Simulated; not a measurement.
# In2Zn2Na4, PBE: a self-consistent calculation at fixed positions

Program: an electronic-structure code (development build), plane waves with its own PAW datasets. The cell is a known structure type with other elements put in, at an estimated volume. It was generated, and needn't be a real material.

## Input

Lengths are in Å, energies in eV and positions fractional. Keys for the starting density, mixing and convergence are left out.

```yaml
crystal:
  lattice:
    - [4.804567, 3.878172, 0.0]
    - [4.804567, -3.878172, 0.0]
    - [0.0, 0.0, -5.749675]
  atoms:
    - { symbol: In, position: [0.76858, 0.23142, 0.75] }
    - { symbol: In, position: [0.23142, 0.76858, 0.25] }
    - { symbol: Zn, position: [0.5, 0.5, 0.0] }
    - { symbol: Zn, position: [0.5, 0.5, 0.5] }
    - { symbol: Na, position: [0.31534, 0.03424, 0.75] }
    - { symbol: Na, position: [0.68466, 0.96576, 0.25] }
    - { symbol: Na, position: [0.03424, 0.31534, 0.25] }
    - { symbol: Na, position: [0.96576, 0.68466, 0.75] }
kpoints:
  mp_grid: { grid: [3, 3, 3], shift: [0.0, 0.0, 0.5] }
magnetization:
  spin_polarized: false
scf:
  occupations: { method: fermi_dirac }
  lower_state_search: "off"
hamiltonian:
  pseudopotentials: { kind: paw }
  xc: pbe
basis:
  ecutwfc: 420
```

## Result

- Free energy: -23779.3558 eV per cell, -2972.4195 eV per atom (its zero depends on the PAW datasets)
- Energy extrapolated to zero smearing: -23779.2845 eV per cell
- Valence electrons: 86
- k-points at the start of the run: 8
- Spin: not polarised

Electrons near each atom are the smooth valence density's integral over a sphere (radii in Å: In 1.40, Zn 1.40, Na 1.40). The spheres may overlap, only waves up to 11 Å⁻¹ are summed, and the values aren't ionic charges.

| Atom | Electrons |
|---|---|
| In 1 | 11.58 |
| In 2 | 11.58 |
| Zn 3 | 11.18 |
| Zn 4 | 11.18 |
| Na 5 | 8.24 |
| Na 6 | 8.24 |
| Na 7 | 8.24 |
| Na 8 | 8.24 |

Long-wave Fourier components of the smooth valence density, as its integral over the cell times exp(-iG·r), in electrons:

| h k l | d, Å | Re | Im |
|---|---|---|---|
| 0 1 0 | 6.035 | -9.64 | 0.00 |
| 1 0 0 | 6.035 | -9.64 | 0.00 |
| 1 1 0 | 4.805 | 23.0 | 0.00 |
| 0 1 1 | 4.163 | 8.59 | 0.00 |
| 0 1 -1 | 4.163 | -8.59 | 0.00 |
| 1 0 1 | 4.163 | -8.59 | 0.00 |
| 1 0 -1 | 4.163 | 8.59 | 0.00 |
| 1 -1 0 | 3.878 | -4.46 | 0.00 |
| 1 -1 1 | 3.215 | 23.1 | 0.00 |
| 1 -1 -1 | 3.215 | -23.1 | 0.00 |
| 0 2 0 | 3.018 | 5.24 | 0.00 |
| 2 0 0 | 3.018 | 5.24 | 0.00 |
| 1 2 0 | 2.961 | -31.4 | 0.00 |
| 2 1 0 | 2.961 | -31.4 | 0.00 |

This state isn't known to be the ground state.
